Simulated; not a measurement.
# RbZn4As3, PBE: a self-consistent calculation at fixed positions

Program: an electronic-structure code (development build), plane waves with its own PAW datasets. The cell is strained, with displaced atoms. It was generated, and needn't be a real material.

## Input

Lengths are in Å, energies in eV and positions fractional. Keys for the starting density, mixing and convergence are left out.

```yaml
crystal:
  lattice:
    - [4.045919, 0.045979, -0.023933]
    - [0.045979, 4.168226, -0.002858]
    - [-0.05941, -0.007094, 10.255693]
  atoms:
    - { symbol: Rb, position: [0.016427, 0.009914, 0.501827] }
    - { symbol: Zn, position: [0.971287, 0.496906, 0.151703] }
    - { symbol: Zn, position: [0.478461, 0.984918, 0.157924] }
    - { symbol: Zn, position: [0.978341, 0.47494, 0.840683] }
    - { symbol: Zn, position: [0.471569, 0.010782, 0.849297] }
    - { symbol: As, position: [0.515613, 0.469315, 0.299818] }
    - { symbol: As, position: [0.486557, 0.499366, 0.697252] }
    - { symbol: As, position: [0.018212, 0.004591, 0.99194] }
kpoints:
  mp_grid: { grid: [5, 4, 2], shift: [0.5, 0.5, 0.5] }
magnetization:
  spin_polarized: false
scf:
  occupations: { method: fermi_dirac, width: 0.0415 }
  lower_state_search: "off"
hamiltonian:
  pseudopotentials: { kind: paw }
  xc: pbe
basis:
  ecutwfc: 420
```

## Result

- Free energy: -31113.9352 eV per cell, -3889.2419 eV per atom (its zero depends on the PAW datasets)
- Energy extrapolated to zero smearing: -31113.9352 eV per cell
- Valence electrons: 102
- k-points at the start of the run: 20
- Spin: not polarised

Electrons near each atom are the smooth valence density's integral over a sphere (radii in Å: Rb 1.40, Zn 1.40, As 1.40). The spheres may overlap, only waves up to 11 Å⁻¹ are summed, and the values aren't ionic charges.

| Atom | Electrons |
|---|---|
| Rb 1 | 7.47 |
| Zn 2 | 11.28 |
| Zn 3 | 11.28 |
| Zn 4 | 11.35 |
| Zn 5 | 11.37 |
| As 6 | 14.14 |
| As 7 | 14.14 |
| As 8 | 14.34 |

Long-wave Fourier components of the smooth valence density, as its integral over the cell times exp(-iG·r), in electrons:

| h k l | d, Å | Re | Im |
|---|---|---|---|
| 0 0 1 | 10.255 | 22.9 | 0.77 |
| 0 0 2 | 5.128 | -16.6 | 0.72 |
| 0 1 0 | 4.167 | -6.13 | -4.53 |
| 1 0 0 | 4.045 | -6.37 | -1.76 |
| 0 1 -1 | 3.862 | 13.3 | -0.23 |
| 0 1 1 | 3.859 | 14.0 | 0.04 |
| 1 0 -1 | 3.778 | 10.6 | -2.09 |
| 1 0 1 | 3.748 | 15.9 | 0.45 |
| 0 0 3 | 3.418 | -11.0 | 2.25 |
| 0 1 -2 | 3.236 | 28.5 | -0.53 |
| 0 1 2 | 3.232 | 35.6 | 3.68 |
| 1 0 -2 | 3.194 | 31.5 | -2.64 |
| 1 0 2 | 3.158 | 30.8 | -1.04 |
| 1 1 0 | 2.936 | 1.19 | -7.17 |

This state isn't known to be the ground state.
